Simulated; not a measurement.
# Be3F6, Hartree-Fock: a self-consistent calculation at fixed positions

Program: an electronic-structure code (development build), plane waves with its own PAW datasets. The cell is strained, with displaced atoms. It was generated, and needn't be a real material.

## Input

Lengths are in Å, energies in eV and positions fractional. Keys for the starting density, mixing and convergence are left out.

```yaml
crystal:
  lattice:
    - [2.581564, 4.244394, 0.016415]
    - [-2.398276, 4.138573, 0.048786]
    - [-0.035543, 0.041331, 5.423006]
  atoms:
    - { symbol: Be, position: [0.493556, 0.510284, 0.008245] }
    - { symbol: Be, position: [0.497496, 0.986579, 0.329429] }
    - { symbol: Be, position: [0.017555, 0.482342, 0.681271] }
    - { symbol: F, position: [0.200488, 0.249999, 0.512534] }
    - { symbol: F, position: [0.777012, 0.434178, 0.837661] }
    - { symbol: F, position: [0.593207, 0.211606, 0.154229] }
    - { symbol: F, position: [0.800215, 0.819603, 0.497818] }
    - { symbol: F, position: [0.201143, 0.567926, 0.823844] }
    - { symbol: F, position: [0.41652, 0.809724, 0.136301] }
kpoints:
  mp_grid: { grid: [3, 3, 2], shift: [0, 0, 0] }
magnetization:
  spin_polarized: false
scf:
  occupations: { method: fermi_dirac }
hamiltonian:
  pseudopotentials: { kind: paw }
  xc: hf
basis:
  ecutwfc: 420
```

## Result

The hybrid ran on the mesh above. Its free energy and density were then corrected to a 4×4×4 mesh, by adding the change that a PBE run showed between the two meshes.

- Free energy: -5083.1734 eV per cell, -564.7970 eV per atom (its zero depends on the PAW datasets)
- Valence electrons: 48
- k-points at the start of the run: 10
- Spin: not polarised

Electrons near each atom are the smooth valence density's integral over a sphere (radii in Å: Be 1.31, F 0.96). The spheres may overlap, only waves up to 11 Å⁻¹ are summed, and the values aren't ionic charges.

| Atom | Electrons |
|---|---|
| Be 1 | 5.84 |
| Be 2 | 4.36 |
| Be 3 | 6.80 |
| F 4 | 6.94 |
| F 5 | 6.92 |
| F 6 | 6.93 |
| F 7 | 6.88 |
| F 8 | 6.95 |
| F 9 | 6.95 |

Long-wave Fourier components of the smooth valence density, as its integral over the cell times exp(-iG·r), in electrons:

| h k l | d, Å | Re | Im |
|---|---|---|---|
| 0 0 1 | 5.422 | 1.39 | 1.61 |
| 1 0 0 | 4.362 | -4.58 | 0.49 |
| 0 1 0 | 4.199 | -5.81 | -0.80 |
| 1 1 0 | 4.188 | -6.00 | 2.24 |
| 1 0 -1 | 3.405 | -10.1 | -11.0 |
| 1 0 1 | 3.393 | -7.84 | 11.8 |
| 0 1 1 | 3.352 | -6.12 | -12.3 |
| 1 1 1 | 3.340 | 13.5 | -4.22 |
| 1 1 -1 | 3.289 | 13.5 | -2.33 |
| 0 1 -1 | 3.289 | -5.84 | 13.7 |
| 0 0 2 | 2.711 | 2.22 | -1.95 |
| 1 -1 0 | 2.488 | -4.07 | 1.53 |
| 2 1 0 | 2.481 | -4.64 | 3.88 |
| 1 2 0 | 2.391 | -1.95 | 0.89 |

This state isn't known to be the ground state.
